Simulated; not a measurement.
# Te4Pt4Sm4, PBE: a self-consistent calculation at fixed positions

Program: an electronic-structure code (development build), plane waves with its own PAW datasets. The cell is a known structure type with other elements put in, then strained and with its atoms displaced. It was generated, and needn't be a real material.

## Input

Lengths are in Å, energies in eV and positions fractional. Keys for the starting density, mixing and convergence are left out.

```yaml
crystal:
  lattice:
    - [7.442582, -0.013275, 0.013775]
    - [-0.008402, 4.735054, 0.002646]
    - [0.014941, 0.004534, 8.093615]
  atoms:
    - { symbol: Te, position: [0.292066, 0.240211, 0.415357] }
    - { symbol: Te, position: [0.191012, 0.752403, 0.914406] }
    - { symbol: Te, position: [0.814965, 0.256995, 0.086589] }
    - { symbol: Te, position: [0.698154, 0.744623, 0.589303] }
    - { symbol: Pt, position: [0.202404, 0.243557, 0.082146] }
    - { symbol: Pt, position: [0.302083, 0.754116, 0.585176] }
    - { symbol: Pt, position: [0.693913, 0.251592, 0.40855] }
    - { symbol: Pt, position: [0.797123, 0.748374, 0.913083] }
    - { symbol: Sm, position: [0.003685, 0.258783, 0.701294] }
    - { symbol: Sm, position: [0.501026, 0.736716, 0.195563] }
    - { symbol: Sm, position: [0.499111, 0.254162, 0.800098] }
    - { symbol: Sm, position: [0.997337, 0.742698, 0.296768] }
kpoints:
  mp_grid: { grid: [3, 4, 3], shift: [0.5, 0.5, 0.0] }
magnetization:
  spin_polarized: false
scf:
  occupations: { method: fermi_dirac }
  lower_state_search: "off"
hamiltonian:
  pseudopotentials: { kind: paw }
  xc: pbe
basis:
  ecutwfc: 420
```

## Result

- Free energy: -110983.8927 eV per cell, -9248.6577 eV per atom (its zero depends on the PAW datasets)
- Energy extrapolated to zero smearing: -110982.2146 eV per cell
- Valence electrons: 200
- k-points at the start of the run: 18
- Spin: not polarised

Electrons near each atom are the smooth valence density's integral over a sphere (radii in Å: Te 1.40, Pt 1.40, Sm 1.40). The spheres may overlap, only waves up to 11 Å⁻¹ are summed, and the values aren't ionic charges.

| Atom | Electrons |
|---|---|
| Te 1 | 14.21 |
| Te 2 | 14.22 |
| Te 3 | 14.22 |
| Te 4 | 14.20 |
| Pt 5 | 17.02 |
| Pt 6 | 16.99 |
| Pt 7 | 16.97 |
| Pt 8 | 17.01 |
| Sm 9 | 13.71 |
| Sm 10 | 13.69 |
| Sm 11 | 13.70 |
| Sm 12 | 13.71 |

Long-wave Fourier components of the smooth valence density, as its integral over the cell times exp(-iG·r), in electrons:

| h k l | d, Å | Re | Im |
|---|---|---|---|
| 0 0 1 | 8.094 | 1.26 | 0.23 |
| 1 0 0 | 7.442 | 1.23 | -0.67 |
| 1 0 1 | 5.489 | 16.3 | -0.05 |
| 1 0 -1 | 5.468 | 15.3 | 0.90 |
| 0 1 0 | 4.735 | -1.90 | 0.00 |
| 0 1 1 | 4.089 | -10.7 | 0.34 |
| 0 1 -1 | 4.085 | 9.80 | -0.05 |
| 0 0 2 | 4.047 | 11.2 | -0.20 |
| 1 -1 0 | 4.002 | 1.59 | -2.05 |
| 1 1 0 | 3.989 | -1.68 | -3.55 |
| 2 0 0 | 3.721 | -33.8 | -1.27 |
| 1 -1 1 | 3.588 | 6.65 | 0.70 |
| 1 -1 -1 | 3.586 | 7.32 | 0.04 |
| 1 1 1 | 3.582 | -5.93 | -1.41 |

This state isn't known to be the ground state.
